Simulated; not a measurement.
# Hf, PBE: a self-consistent calculation at fixed positions

Program: an electronic-structure code (development build), plane waves with its own PAW datasets. The cell is a known structure type with other elements put in, at an estimated volume. It was generated, and needn't be a real material.

## Input

Lengths are in Å, energies in eV and positions fractional. Keys for the starting density, mixing and convergence are left out.

```yaml
crystal:
  lattice:
    - [0.0, 2.384828, 2.384828]
    - [2.384828, 0.0, 2.384828]
    - [2.384828, 2.384828, 0.0]
  atoms:
    - { symbol: Hf, position: [0.0, 0.0, 0.0] }
kpoints:
  mp_grid: { grid: [6, 6, 6], shift: [0.0, 0.0, 0.0] }
magnetization:
  spin_polarized: false
scf:
  occupations: { method: gaussian, width: 0.0388 }
  lower_state_search: "off"
hamiltonian:
  pseudopotentials: { kind: paw }
  xc: pbe
basis:
  ecutwfc: 420
```

## Result

- Free energy: -15721.0605 eV per cell, -15721.0605 eV per atom (its zero depends on the PAW datasets)
- Energy extrapolated to zero smearing: -15721.0590 eV per cell
- Valence electrons: 26
- k-points at the start of the run: 16
- Spin: not polarised

Electrons near each atom are the smooth valence density's integral over a sphere (radii in Å: Hf 1.40). The spheres may overlap, only waves up to 11 Å⁻¹ are summed, and the values aren't ionic charges.

| Atom | Electrons |
|---|---|
| Hf 1 | 23.73 |

Long-wave Fourier components of the smooth valence density, as its integral over the cell times exp(-iG·r), in electrons:

| h k l | d, Å | Re | Im |
|---|---|---|---|
| 0 0 1 | 2.754 | 16.3 | 0.00 |
| 0 1 0 | 2.754 | 16.3 | 0.00 |
| 1 0 0 | 2.754 | 16.3 | 0.00 |
| 1 1 1 | 2.754 | 16.3 | 0.00 |
| 0 1 1 | 2.385 | 14.5 | 0.00 |
| 1 0 1 | 2.385 | 14.5 | 0.00 |
| 1 1 0 | 2.385 | 14.5 | 0.00 |
| 0 1 -1 | 1.686 | 9.72 | 0.00 |
| 1 0 -1 | 1.686 | 9.72 | 0.00 |
| 1 1 2 | 1.686 | 9.72 | 0.00 |
| 1 2 1 | 1.686 | 9.72 | 0.00 |
| 1 -1 0 | 1.686 | 9.72 | 0.00 |
| 2 1 1 | 1.686 | 9.72 | 0.00 |
| 0 1 2 | 1.438 | 7.17 | 0.00 |

This state isn't known to be the ground state.
